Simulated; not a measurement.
# BaMn2O3, r2SCAN: a self-consistent calculation at fixed positions

Program: an electronic-structure code (development build), plane waves with its own PAW datasets. The cell matches entry 2002227 of the Crystallography Open Database, at 1.011 times its volume per atom.

## Input

Lengths are in Å, energies in eV and positions fractional. Keys for the starting density, mixing and convergence are left out.

```yaml
crystal:
  lattice:
    - [-5.50376305, 2.20060189, 1.78256281]
    - [5.50376305, -2.20060189, 1.78256281]
    - [5.50376305, 2.20060189, -1.78256281]
  atoms:
    - { symbol: Ba, position: [0.5, 0.5, 0.0] }
    - { symbol: Mn, position: [0.5, 0.1883, 0.6883] }
    - { symbol: Mn, position: [0.5, 0.8117, 0.3117] }
    - { symbol: O, position: [0.0, 0.203, 0.203] }
    - { symbol: O, position: [0.0, 0.797, 0.797] }
    - { symbol: O, position: [0.5, 0.0, 0.5] }
kpoints:
  mp_grid: { grid: [6, 5, 5], shift: [0.0, 0.0, 0.0] }
magnetization:
  spin_polarized: true
scf:
  occupations: { method: fermi_dirac, width: 0.123 }
hamiltonian:
  pseudopotentials: { kind: paw }
  xc: r2scan
basis:
  ecutwfc: 500
```

## Result

- Free energy: -15483.7134 eV per cell, -2580.6189 eV per atom (its zero depends on the PAW datasets)
- Energy extrapolated to zero smearing: -15483.7120 eV per cell
- Valence electrons: 58
- k-points at the start of the run: 76 (the crystal's symmetry wasn't imposed)
- Spin: collinear
- Total spin moment of the cell: about 0.0 μB

Electrons near each atom are the smooth valence density's integral over a sphere (radii in Å: Ba 1.40, Mn 1.40, O 0.95). The spheres may overlap, only waves up to 11 Å⁻¹ are summed, and the values aren't ionic charges. The spin moments are the program's own, from other spheres that don't overlap.

| Atom | Electrons | Spin moment, μB |
|---|---|---|
| Ba 1 | 7.41 | 0.00 |
| Mn 2 | 14.24 | 4.00 |
| Mn 3 | 14.24 | -4.00 |
| O 4 | 5.70 | -0.03 |
| O 5 | 5.70 | 0.03 |
| O 6 | 5.68 | 0.00 |

Long-wave Fourier components of the smooth valence density, as its integral over the cell times exp(-iG·r), in electrons:

| h k l | d, Å | Re | Im |
|---|---|---|---|
| 1 -1 -1 | 5.504 | -15.5 | 0.00 |
| 0 0 1 | 4.087 | -5.92 | 0.00 |
| 1 -1 0 | 4.087 | -5.92 | 0.00 |
| 0 1 0 | 3.392 | 12.0 | 0.00 |
| 1 0 -1 | 3.392 | 12.0 | 0.00 |
| 1 -1 -2 | 2.818 | 10.1 | 0.00 |
| 2 -2 -1 | 2.818 | 10.1 | 0.00 |
| 0 1 -1 | 2.770 | -18.3 | 0.00 |
| 1 0 0 | 2.770 | -18.3 | 0.00 |
| 2 -2 -2 | 2.752 | 10.9 | 0.00 |
| 1 -2 -1 | 2.557 | -21.8 | 0.00 |
| 2 -1 -2 | 2.557 | -21.8 | 0.00 |
| 0 1 1 | 2.474 | 0.44 | 0.00 |
| 1 0 -2 | 2.474 | 0.44 | 0.00 |

This state isn't known to be the ground state.
